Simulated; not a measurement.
# Pt2Cu2, r2SCAN: a self-consistent calculation at fixed positions

Program: an electronic-structure code (development build), plane waves with its own PAW datasets. The cell is a known structure type with other elements put in, at an estimated volume. It was generated, and needn't be a real material.

## Input

Lengths are in Å, energies in eV and positions fractional. Keys for the starting density, mixing and convergence are left out.

```yaml
crystal:
  lattice:
    - [3.19179, 0.0, 0.0]
    - [0.0, 3.19179, 0.0]
    - [0.0, 0.0, 5.610928]
  atoms:
    - { symbol: Pt, position: [0.0, 0.5, 0.0] }
    - { symbol: Pt, position: [0.5, 0.0, 0.5] }
    - { symbol: Cu, position: [0.0, 0.0, 0.25] }
    - { symbol: Cu, position: [0.0, 0.0, 0.75] }
kpoints:
  mp_grid: { grid: [6, 6, 3], shift: [0.5, 0.5, 0.5] }
magnetization:
  spin_polarized: false
scf:
  occupations: { method: fermi_dirac }
  lower_state_search: "off"
hamiltonian:
  pseudopotentials: { kind: paw }
  xc: r2scan
basis:
  ecutwfc: 500
```

## Result

- Free energy: -38328.0186 eV per cell, -9582.0046 eV per atom (its zero depends on the PAW datasets)
- Energy extrapolated to zero smearing: -38327.9653 eV per cell
- Valence electrons: 74
- k-points at the start of the run: 12
- Spin: not polarised

Electrons near each atom are the smooth valence density's integral over a sphere (radii in Å: Pt 1.40, Cu 1.40). The spheres may overlap, only waves up to 11 Å⁻¹ are summed, and the values aren't ionic charges.

| Atom | Electrons |
|---|---|
| Pt 1 | 17.77 |
| Pt 2 | 17.77 |
| Cu 3 | 20.50 |
| Cu 4 | 20.50 |

Long-wave Fourier components of the smooth valence density, as its integral over the cell times exp(-iG·r), in electrons:

| h k l | d, Å | Re | Im |
|---|---|---|---|
| 0 1 0 | 3.192 | 29.8 | 0.00 |
| 1 0 0 | 3.192 | 29.8 | 0.00 |
| 0 0 2 | 2.805 | -7.72 | 0.00 |
| 0 1 1 | 2.774 | -20.1 | 0.00 |
| 0 1 -1 | 2.774 | -20.1 | 0.00 |
| 1 0 1 | 2.774 | 20.1 | 0.00 |
| 1 0 -1 | 2.774 | 20.1 | 0.00 |
| 1 1 0 | 2.257 | 9.30 | 0.00 |
| 1 -1 0 | 2.257 | 9.30 | 0.00 |
| 0 1 2 | 2.107 | -23.7 | 0.00 |
| 0 1 -2 | 2.107 | -23.7 | 0.00 |
| 1 0 2 | 2.107 | -23.7 | 0.00 |
| 1 0 -2 | 2.107 | -23.7 | 0.00 |
| 1 1 2 | 1.758 | -30.3 | 0.00 |

This state isn't known to be the ground state.
